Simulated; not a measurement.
# Si, a composed functional: a self-consistent calculation at fixed positions

Program: an electronic-structure code (development build), plane waves with its own PAW datasets. The system is an isolated atom, molecule or cluster in a periodic box.

## Input

Lengths are in Å, energies in eV and positions fractional. Keys for the starting density, mixing and convergence are left out.

```yaml
crystal:
  lattice:
    - [7.574346, 0.0, 0.0]
    - [0.0, 7.574346, 0.0]
    - [0.0, 0.0, 7.574346]
  atoms:
    - { symbol: Si, position: [0.5, 0.5, 0.5], spin: 2.0 }
kpoints:
  mp_grid: { grid: [1, 1, 1], shift: [0.0, 0.0, 0.0] }
magnetization:
  spin_polarized: true
scf:
  occupations: { method: fermi_dirac }
hamiltonian:
  pseudopotentials: { kind: paw }
  xc:
    exchange: { pbe: { weight: 1.0, kappa: 0.561, mu: 0.22 } }
    correlation: lyp
basis:
  ecutwfc: 420
```

## Result

- Free energy: -630.1661 eV per cell, -630.1661 eV per atom (its zero depends on the PAW datasets)
- Energy extrapolated to zero smearing: -630.0706 eV per cell
- Valence electrons: 4
- k-points at the start of the run: 1
- Spin: collinear
- Total spin moment of the cell: about 2.0 μB

Electrons near each atom are the smooth valence density's integral over a sphere (radii in Å: Si 1.40). The spheres may overlap, only waves up to 11 Å⁻¹ are summed, and the values aren't ionic charges. The spin moments are the program's own, from other spheres that don't overlap.

| Atom | Electrons | Spin moment, μB |
|---|---|---|
| Si 1 | 2.57 | 1.98 |

Long-wave Fourier components of the smooth valence density, as its integral over the cell times exp(-iG·r), in electrons:

| h k l | d, Å | Re | Im |
|---|---|---|---|
| 0 0 1 | 7.574 | -3.18 | 0.00 |
| 0 1 0 | 7.574 | -3.18 | 0.00 |
| 1 0 0 | 7.574 | -3.18 | 0.00 |
| 0 1 1 | 5.356 | 2.55 | 0.00 |
| 0 1 -1 | 5.356 | 2.55 | 0.00 |
| 1 0 1 | 5.356 | 2.55 | 0.00 |
| 1 0 -1 | 5.356 | 2.55 | 0.00 |
| 1 1 0 | 5.356 | 2.55 | 0.00 |
| 1 -1 0 | 5.356 | 2.55 | 0.00 |
| 1 1 1 | 4.373 | -2.06 | 0.00 |
| 1 1 -1 | 4.373 | -2.06 | 0.00 |
| 1 -1 1 | 4.373 | -2.06 | 0.00 |
| 1 -1 -1 | 4.373 | -2.06 | 0.00 |
| 0 0 2 | 3.787 | 1.65 | 0.00 |

This state isn't known to be the ground state.
